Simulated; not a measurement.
# Pd3Cd, r2SCAN: a self-consistent calculation at fixed positions

Program: an electronic-structure code (development build), plane waves with its own PAW datasets. The cell is a known structure type with other elements put in, at an estimated volume. It was generated, and needn't be a real material.

## Input

Lengths are in Å, energies in eV and positions fractional. Keys for the starting density, mixing and convergence are left out.

```yaml
crystal:
  lattice:
    - [3.919096, 0.0, 0.0]
    - [0.0, 3.919096, 0.0]
    - [0.0, 0.0, 3.940069]
  atoms:
    - { symbol: Pd, position: [0.0, 0.5, 0.5] }
    - { symbol: Pd, position: [0.5, 0.0, 0.5] }
    - { symbol: Cd, position: [0.0, 0.0, 0.0] }
    - { symbol: Pd, position: [0.5, 0.5, 0.0] }
kpoints:
  mp_grid: { grid: [5, 5, 5], shift: [0.0, 0.0, 0.0] }
magnetization:
  spin_polarized: false
scf:
  occupations: { method: tetrahedron }
  lower_state_search: "off"
hamiltonian:
  pseudopotentials: { kind: paw }
  xc: r2scan
basis:
  ecutwfc: 500
```

## Result

- Free energy: -29226.5266 eV per cell, -7306.6317 eV per atom (its zero depends on the PAW datasets)
- Valence electrons: 74
- k-points at the start of the run: 18
- Spin: not polarised

Electrons near each atom are the smooth valence density's integral over a sphere (radii in Å: Pd 1.40, Cd 1.40). The spheres may overlap, only waves up to 11 Å⁻¹ are summed, and the values aren't ionic charges.

| Atom | Electrons |
|---|---|
| Pd 1 | 17.43 |
| Pd 2 | 17.43 |
| Cd 3 | 19.00 |
| Pd 4 | 17.43 |

Long-wave Fourier components of the smooth valence density, as its integral over the cell times exp(-iG·r), in electrons:

| h k l | d, Å | Re | Im |
|---|---|---|---|
| 0 0 1 | 3.940 | 1.74 | 0.00 |
| 0 1 0 | 3.919 | 1.74 | 0.00 |
| 1 0 0 | 3.919 | 1.74 | 0.00 |
| 0 1 1 | 2.779 | 1.78 | 0.00 |
| 0 1 -1 | 2.779 | 1.78 | 0.00 |
| 1 0 1 | 2.779 | 1.78 | 0.00 |
| 1 0 -1 | 2.779 | 1.78 | 0.00 |
| 1 1 0 | 2.771 | 1.78 | 0.00 |
| 1 -1 0 | 2.771 | 1.78 | 0.00 |
| 1 1 1 | 2.267 | 37.1 | 0.00 |
| 1 1 -1 | 2.267 | 37.1 | 0.00 |
| 1 -1 1 | 2.267 | 37.1 | 0.00 |
| 1 -1 -1 | 2.267 | 37.1 | 0.00 |
| 0 0 2 | 1.970 | 30.8 | 0.00 |

This state isn't known to be the ground state.
